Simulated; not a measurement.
# Cr4O4H4F4, PBE: a self-consistent calculation at fixed positions

Program: an electronic-structure code (development build), plane waves with its own PAW datasets. The cell is a known structure type with other elements put in, at an estimated volume. It was generated, and needn't be a real material.

## Input

Lengths are in Å, energies in eV and positions fractional. Keys for the starting density, mixing and convergence are left out.

```yaml
crystal:
  lattice:
    - [9.783865, 0.0, 0.0]
    - [0.0, 2.967351, 0.0]
    - [0.0, 0.0, 4.516269]
  atoms:
    - { symbol: Cr, position: [0.1322, 0.75, 0.5109], spin: 3.0 }
    - { symbol: Cr, position: [0.3678, 0.25, 0.0109], spin: -3.0 }
    - { symbol: Cr, position: [0.6322, 0.75, 0.9891], spin: -3.0 }
    - { symbol: Cr, position: [0.8678, 0.25, 0.4891], spin: 3.0 }
    - { symbol: O, position: [0.4517, 0.75, 0.7816] }
    - { symbol: O, position: [0.0483, 0.25, 0.2816] }
    - { symbol: O, position: [0.9517, 0.75, 0.7184] }
    - { symbol: O, position: [0.5483, 0.25, 0.2184] }
    - { symbol: H, position: [0.9247, 0.75, 0.916] }
    - { symbol: H, position: [0.5753, 0.25, 0.416] }
    - { symbol: H, position: [0.4247, 0.75, 0.584] }
    - { symbol: H, position: [0.0753, 0.25, 0.084] }
    - { symbol: F, position: [0.2047, 0.25, 0.7473] }
    - { symbol: F, position: [0.2953, 0.75, 0.2473] }
    - { symbol: F, position: [0.7047, 0.25, 0.7527] }
    - { symbol: F, position: [0.7953, 0.75, 0.2527] }
kpoints:
  mp_grid: { grid: [2, 6, 4], shift: [0.0, 0.5, 0.0] }
magnetization:
  spin_polarized: true
scf:
  occupations: { method: fermi_dirac }
hamiltonian:
  pseudopotentials: { kind: paw }
  xc: pbe
basis:
  ecutwfc: 420
```

## Result

- Free energy: -19076.4051 eV per cell, -1192.2753 eV per atom (its zero depends on the PAW datasets)
- Energy extrapolated to zero smearing: -19076.3004 eV per cell
- Valence electrons: 112
- k-points at the start of the run: 24 (the crystal's symmetry wasn't imposed)
- Spin: collinear
- Total spin moment of the cell: about 0.0 μB

Electrons near each atom are the smooth valence density's integral over a sphere (radii in Å: Cr 1.40, O 0.95, H 0.66, F 0.96). The spheres may overlap, only waves up to 11 Å⁻¹ are summed, and the values aren't ionic charges. The spin moments are the program's own, from other spheres that don't overlap.

| Atom | Electrons | Spin moment, μB |
|---|---|---|
| Cr 1 | 14.17 | -2.92 |
| Cr 2 | 14.17 | -2.92 |
| Cr 3 | 14.17 | 2.92 |
| Cr 4 | 14.17 | 2.92 |
| O 5 | 6.02 | 0.00 |
| O 6 | 6.02 | 0.00 |
| O 7 | 6.02 | 0.00 |
| O 8 | 6.02 | 0.00 |
| H 9 | 1.16 | 0.00 |
| H 10 | 1.16 | 0.00 |
| H 11 | 1.16 | 0.00 |
| H 12 | 1.16 | 0.00 |
| F 13 | 6.82 | -0.06 |
| F 14 | 6.82 | -0.06 |
| F 15 | 6.82 | 0.06 |
| F 16 | 6.82 | 0.06 |

Long-wave Fourier components of the smooth valence density, as its integral over the cell times exp(-iG·r), in electrons:

| h k l | d, Å | Re | Im |
|---|---|---|---|
| 2 0 0 | 4.892 | -6.10 | 0.00 |
| 1 0 1 | 4.101 | -31.7 | 0.00 |
| 1 0 -1 | 4.101 | -31.7 | 0.00 |
| 2 0 1 | 3.318 | 3.35 | 0.00 |
| 2 0 -1 | 3.318 | -3.35 | 0.00 |
| 3 0 1 | 2.644 | 26.1 | 0.00 |
| 3 0 -1 | 2.644 | 26.1 | 0.00 |
| 2 1 0 | 2.537 | 12.4 | 0.00 |
| 2 -1 0 | 2.537 | -12.4 | 0.00 |
| 0 1 1 | 2.480 | 0.90 | 0.00 |
| 0 1 -1 | 2.480 | -0.90 | 0.00 |
| 4 0 0 | 2.446 | -19.3 | 0.00 |
| 1 1 1 | 2.404 | -23.2 | 0.00 |
| 1 1 -1 | 2.404 | -23.2 | 0.00 |

This state isn't known to be the ground state.
